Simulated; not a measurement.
# Ru4Nd2, PBE0: a self-consistent calculation at fixed positions

Program: an electronic-structure code (development build), plane waves with its own PAW datasets. The cell matches entry 1537792 of the Crystallography Open Database, at 1.032 times its volume per atom.

## Input

Lengths are in Å, energies in eV and positions fractional. Keys for the starting density, mixing and convergence are left out.

```yaml
crystal:
  lattice:
    - [0.0, 3.84729062, 3.84729062]
    - [3.84729062, 0.0, 3.84729062]
    - [3.84729062, 3.84729062, 0.0]
  atoms:
    - { symbol: Ru, position: [0.625, 0.625, 0.625], spin: 2.0 }
    - { symbol: Ru, position: [0.125, 0.625, 0.625], spin: -2.0 }
    - { symbol: Ru, position: [0.625, 0.625, 0.125], spin: 2.0 }
    - { symbol: Ru, position: [0.625, 0.125, 0.625], spin: -2.0 }
    - { symbol: Nd, position: [0.0, 0.0, 0.0], spin: 3.0 }
    - { symbol: Nd, position: [0.25, 0.25, 0.25], spin: -3.0 }
kpoints:
  mp_grid: { grid: [4, 4, 4], shift: [0, 0, 0] }
magnetization:
  spin_polarized: true
scf:
  occupations: { method: fermi_dirac, width: 0.0449 }
hamiltonian:
  pseudopotentials: { kind: paw }
  xc: pbe0
basis:
  ecutwfc: 420
```

## Result

- Free energy: -38185.2049 eV per cell, -6364.2008 eV per atom (its zero depends on the PAW datasets)
- Energy extrapolated to zero smearing: -38185.2046 eV per cell
- Valence electrons: 92
- k-points at the start of the run: 18
- Spin: collinear
- Total spin moment of the cell: about 1.9 μB

Electrons near each atom are the smooth valence density's integral over a sphere (radii in Å: Ru 1.40, Nd 1.40). The spheres may overlap, only waves up to 11 Å⁻¹ are summed, and the values aren't ionic charges. The spin moments are the program's own, from other spheres that don't overlap.

| Atom | Electrons | Spin moment, μB |
|---|---|---|
| Ru 1 | 15.15 | -1.29 |
| Ru 2 | 15.15 | -1.29 |
| Ru 3 | 15.15 | -1.28 |
| Ru 4 | 15.15 | -1.28 |
| Nd 5 | 11.56 | 3.25 |
| Nd 6 | 11.56 | 3.25 |

Long-wave Fourier components of the smooth valence density, as its integral over the cell times exp(-iG·r), in electrons:

| h k l | d, Å | Re | Im |
|---|---|---|---|
| 0 0 1 | 4.442 | -8.27 | 8.27 |
| 0 1 0 | 4.442 | -8.27 | 8.27 |
| 1 0 0 | 4.442 | -8.27 | 8.27 |
| 1 1 1 | 4.442 | -8.27 | -8.27 |
| 0 1 -1 | 2.720 | 11.2 | 0.00 |
| 1 0 -1 | 2.720 | 11.2 | 0.00 |
| 1 1 2 | 2.720 | 11.2 | 0.00 |
| 1 -1 0 | 2.720 | 11.2 | 0.00 |
| 1 2 1 | 2.720 | 11.2 | 0.00 |
| 2 1 1 | 2.720 | 11.2 | 0.00 |
| 1 1 -1 | 2.320 | 14.6 | -14.6 |
| 1 2 0 | 2.320 | 14.6 | 14.6 |
| 2 1 0 | 2.320 | 14.6 | 14.6 |
| 2 2 1 | 2.320 | 14.5 | -14.5 |

This state isn't known to be the ground state. A hybrid can settle in a wrong state on a partly filled d or f shell, so these values are doubtful.
